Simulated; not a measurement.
# K3Sn, PBEsol with spin-orbit coupling: a self-consistent calculation at fixed positions

Program: an electronic-structure code (development build), plane waves with its own PAW datasets. The cell is a known structure type with other elements put in, at an estimated volume. It was generated, and needn't be a real material.

## Input

Lengths are in Å, energies in eV and positions fractional. Keys for the starting density, mixing and convergence are left out.

```yaml
crystal:
  lattice:
    - [0.0, 4.179766, 4.179766]
    - [4.179766, 0.0, 4.179766]
    - [4.179766, 4.179766, 0.0]
  atoms:
    - { symbol: K, position: [0.5, 0.5, 0.5] }
    - { symbol: K, position: [0.75, 0.75, 0.75] }
    - { symbol: Sn, position: [0.0, 0.0, 0.0] }
    - { symbol: K, position: [0.25, 0.25, 0.25] }
kpoints:
  mp_grid: { grid: [4, 4, 4], shift: [0.0, 0.0, 0.0] }
magnetization:
  noncollinear: true
  spin_orbit: true
scf:
  occupations: { method: fermi_dirac, width: 0.0499 }
hamiltonian:
  pseudopotentials: { kind: paw_fr }
  xc: pbesol
basis:
  ecutwfc: 420
```

## Result

- Free energy: -10500.1401 eV per cell, -2625.0350 eV per atom (its zero depends on the PAW datasets)
- Energy extrapolated to zero smearing: -10500.1108 eV per cell
- Valence electrons: 41
- k-points at the start of the run: 8
- Spin: spinor wavefunctions, with every site's spin moment under 0.01 μB

Electrons near each atom are the smooth valence density's integral over a sphere (radii in Å: K 1.40, Sn 1.40). The spheres may overlap, only waves up to 11 Å⁻¹ are summed, and the values aren't ionic charges.

| Atom | Electrons |
|---|---|
| K 1 | 7.84 |
| K 2 | 7.86 |
| Sn 3 | 12.20 |
| K 4 | 7.86 |

Long-wave Fourier components of the smooth valence density, as its integral over the cell times exp(-iG·r), in electrons:

| h k l | d, Å | Re | Im |
|---|---|---|---|
| 0 0 1 | 4.826 | 4.44 | 0.00 |
| 0 1 0 | 4.826 | 4.44 | 0.00 |
| 1 0 0 | 4.826 | 4.44 | 0.00 |
| 1 1 1 | 4.826 | 4.44 | 0.00 |
| 0 1 1 | 4.180 | 3.98 | 0.00 |
| 1 0 1 | 4.180 | 3.98 | 0.00 |
| 1 1 0 | 4.180 | 3.98 | 0.00 |
| 0 1 -1 | 2.955 | 22.8 | 0.00 |
| 1 0 -1 | 2.955 | 22.8 | 0.00 |
| 1 1 2 | 2.955 | 22.8 | 0.00 |
| 1 2 1 | 2.955 | 22.8 | 0.00 |
| 1 -1 0 | 2.955 | 22.8 | 0.00 |
| 2 1 1 | 2.955 | 22.8 | 0.00 |
| 0 1 2 | 2.521 | 2.56 | 0.00 |

A later search on this cell and these settings reached a state 7.2 meV per atom lower, so the state above isn't the ground state.
